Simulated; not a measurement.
# NH3, a composed functional: a self-consistent calculation at fixed positions

Program: an electronic-structure code (development build), plane waves with its own PAW datasets. The system is an isolated atom, molecule or cluster in a periodic box.

## Input

Lengths are in Å, energies in eV and positions fractional. Keys for the starting density, mixing and convergence are left out.

```yaml
crystal:
  lattice:
    - [9.242045, 0.0, 0.0]
    - [0.0, 9.520353, 0.0]
    - [0.0, 0.0, 8.909992]
  atoms:
    - { symbol: "N", position: [0.460450997, 0.486011978, 0.537813271] }
    - { symbol: H, position: [0.430169783, 0.582405373, 0.497000542] }
    - { symbol: H, position: [0.449141224, 0.417594627, 0.446201114] }
    - { symbol: H, position: [0.569830217, 0.497061865, 0.553798886] }
kpoints:
  mp_grid: { grid: [1, 1, 1], shift: [0, 0, 0] }
magnetization:
  spin_polarized: false
scf:
  occupations: { method: cold, width: 0.0284 }
hamiltonian:
  pseudopotentials: { kind: paw }
  xc: { preset: r2scan0, exx: 0.152 }
basis:
  ecutwfc: 500
```

## Result

- Free energy: -433.4714 eV per cell, -108.3678 eV per atom (its zero depends on the PAW datasets)
- Valence electrons: 8
- k-points at the start of the run: 1
- Spin: not polarised

Electrons near each atom are the smooth valence density's integral over a sphere (radii in Å: N 1.02, H 0.66). The spheres may overlap, only waves up to 11 Å⁻¹ are summed, and the values aren't ionic charges.

| Atom | Electrons |
|---|---|
| N 1 | 5.40 |
| H 2 | 0.95 |
| H 3 | 0.91 |
| H 4 | 0.95 |

Long-wave Fourier components of the smooth valence density, as its integral over the cell times exp(-iG·r), in electrons:

| h k l | d, Å | Re | Im |
|---|---|---|---|
| 0 1 0 | 9.520 | -7.44 | -0.50 |
| 1 0 0 | 9.242 | -7.27 | -1.57 |
| 0 0 1 | 8.910 | -7.32 | 1.27 |
| 1 1 0 | 6.631 | 6.69 | 1.90 |
| 1 -1 0 | 6.631 | 6.85 | 0.96 |
| 0 1 1 | 6.505 | 6.84 | -0.80 |
| 0 1 -1 | 6.505 | 6.78 | 1.66 |
| 1 0 1 | 6.415 | 6.84 | 0.29 |
| 1 0 -1 | 6.415 | 6.49 | 2.59 |
| 1 1 1 | 5.320 | -6.34 | -0.61 |
| 1 1 -1 | 5.320 | -5.94 | -2.83 |
| 1 -1 1 | 5.320 | -6.42 | 0.21 |
| 1 -1 -1 | 5.320 | -6.14 | -2.02 |
| 0 2 0 | 4.760 | 6.00 | 0.85 |

This state isn't known to be the ground state.
